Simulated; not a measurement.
# In2N2Ce6, r2SCAN +U: a self-consistent calculation at fixed positions

Program: an electronic-structure code (development build), plane waves with its own PAW datasets. The cell is a known structure type with other elements put in, at an estimated volume. It was generated, and needn't be a real material.

## Input

Lengths are in Å, energies in eV and positions fractional. Keys for the starting density, mixing and convergence are left out.

```yaml
crystal:
  lattice:
    - [4.928376, 0.0, 0.0]
    - [0.0, 4.928376, 0.0]
    - [0.0, 0.0, 9.856752]
  atoms:
    - { symbol: In, position: [0.0, 0.0, 0.0], spin: 0.0 }
    - { symbol: In, position: [0.0, 0.0, 0.5], spin: 0.0 }
    - { symbol: "N", position: [0.5, 0.5, 0.25], spin: 0.0 }
    - { symbol: "N", position: [0.5, 0.5, 0.75], spin: 0.0 }
    - { symbol: Ce, position: [0.5, 0.5, 0.0], spin: 1.0 }
    - { symbol: Ce, position: [0.5, 0.5, 0.5], spin: 1.0 }
    - { symbol: Ce, position: [0.0, 0.5, 0.25], spin: 1.0 }
    - { symbol: Ce, position: [0.0, 0.5, 0.75], spin: 1.0 }
    - { symbol: Ce, position: [0.5, 0.0, 0.25], spin: 1.0 }
    - { symbol: Ce, position: [0.5, 0.0, 0.75], spin: 1.0 }
kpoints:
  mp_grid: { grid: [4, 4, 2], shift: [0.0, 0.0, 0.0] }
magnetization:
  spin_polarized: true
scf:
  occupations: { method: fermi_dirac }
hamiltonian:
  pseudopotentials: { kind: paw }
  xc: r2scan
  hubbard:
    projectors: atomic
    sites: [{ species: Ce, l: f, u: 4.58, j: 0.47 }]
    double_counting: amf
basis:
  ecutwfc: 500
```

## Result

- Free energy: -51550.7717 eV per cell, -5155.0772 eV per atom (its zero depends on the PAW datasets)
- Energy extrapolated to zero smearing: -51550.6872 eV per cell
- Valence electrons: 108
- k-points at the start of the run: 12
- Spin: collinear
- Total spin moment of the cell: about 6.6 μB

Electrons near each atom are the smooth valence density's integral over a sphere (radii in Å: In 1.40, N 1.02, Ce 1.40). The spheres may overlap, only waves up to 11 Å⁻¹ are summed, and the values aren't ionic charges. The spin moments are the program's own, from other spheres that don't overlap.

| Atom | Electrons | Spin moment, μB |
|---|---|---|
| In 1 | 11.59 | -0.04 |
| In 2 | 11.59 | -0.04 |
| N 3 | 4.95 | -0.03 |
| N 4 | 4.95 | -0.03 |
| Ce 5 | 9.46 | 0.96 |
| Ce 6 | 9.46 | 0.96 |
| Ce 7 | 9.46 | 0.96 |
| Ce 8 | 9.46 | 0.96 |
| Ce 9 | 9.46 | 0.96 |
| Ce 10 | 9.46 | 0.96 |

Long-wave Fourier components of the smooth valence density, as its integral over the cell times exp(-iG·r), in electrons:

| h k l | d, Å | Re | Im |
|---|---|---|---|
| 0 0 2 | 4.928 | -4.15 | 0.00 |
| 0 1 0 | 4.928 | -4.15 | 0.00 |
| 1 0 0 | 4.928 | -4.15 | 0.00 |
| 0 1 2 | 3.485 | 13.5 | 0.00 |
| 0 1 -2 | 3.485 | 13.5 | 0.00 |
| 1 0 2 | 3.485 | 13.5 | 0.00 |
| 1 0 -2 | 3.485 | 13.5 | 0.00 |
| 1 1 0 | 3.485 | 13.5 | 0.00 |
| 1 -1 0 | 3.485 | 13.5 | 0.00 |
| 1 1 2 | 2.845 | 32.7 | 0.00 |
| 1 1 -2 | 2.845 | 32.7 | 0.00 |
| 1 -1 2 | 2.845 | 32.7 | 0.00 |
| 1 -1 -2 | 2.845 | 32.7 | 0.00 |
| 0 0 4 | 2.464 | 36.8 | 0.00 |

This state isn't known to be the ground state. An open f shell has many self-consistent states, and a run often ends in a higher one.
